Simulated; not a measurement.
# RbMg, LC-ωPBE: a self-consistent calculation at fixed positions

Program: an electronic-structure code (development build), plane waves with its own PAW datasets. The system is an isolated atom, molecule or cluster in a periodic box.

## Input

Lengths are in Å, energies in eV and positions fractional. Keys for the starting density, mixing and convergence are left out.

```yaml
crystal:
  lattice:
    - [12.914255, 0.0, 0.0]
    - [0.0, 12.914255, 0.0]
    - [0.0, 0.0, 12.914255]
  atoms:
    - { symbol: Rb, position: [0.5, 0.5, 0.363104597], spin: 0.5 }
    - { symbol: Mg, position: [0.5, 0.5, 0.636895403], spin: 0.5 }
kpoints:
  mp_grid: { grid: [1, 1, 1], shift: [0, 0, 0] }
magnetization:
  spin_polarized: true
scf:
  occupations: { method: gaussian, width: 0.0148 }
hamiltonian:
  pseudopotentials: { kind: paw }
  xc: lc_wpbe
basis:
  ecutwfc: 420
```

## Result

- Free energy: -5190.7009 eV per cell, -2595.3505 eV per atom (its zero depends on the PAW datasets)
- Valence electrons: 19
- k-points at the start of the run: 1
- Spin: collinear
- Total spin moment of the cell: about 1.0 μB

Electrons near each atom are the smooth valence density's integral over a sphere (radii in Å: Rb 1.40, Mg 1.40). The spheres may overlap, only waves up to 11 Å⁻¹ are summed, and the values aren't ionic charges. The spin moments are the program's own, from other spheres that don't overlap.

| Atom | Electrons | Spin moment, μB |
|---|---|---|
| Rb 1 | 7.44 | 0.07 |
| Mg 2 | 8.71 | 0.10 |

Long-wave Fourier components of the smooth valence density, as its integral over the cell times exp(-iG·r), in electrons:

| h k l | d, Å | Re | Im |
|---|---|---|---|
| 0 0 1 | 12.914 | -11.9 | 1.17 |
| 0 1 0 | 12.914 | -18.2 | 0.00 |
| 1 0 0 | 12.914 | -18.2 | 0.00 |
| 0 1 1 | 9.132 | 11.4 | -1.27 |
| 0 1 -1 | 9.132 | 11.4 | 1.27 |
| 1 0 1 | 9.132 | 11.4 | -1.27 |
| 1 0 -1 | 9.132 | 11.4 | 1.27 |
| 1 1 0 | 9.132 | 17.5 | 0.00 |
| 1 -1 0 | 9.132 | 17.5 | 0.00 |
| 1 1 1 | 7.456 | -11.0 | 1.36 |
| 1 1 -1 | 7.456 | -11.0 | -1.36 |
| 1 -1 1 | 7.456 | -11.0 | 1.36 |
| 1 -1 -1 | 7.456 | -11.0 | -1.36 |
| 0 0 2 | 6.457 | -2.28 | -1.69 |

This state isn't known to be the ground state.
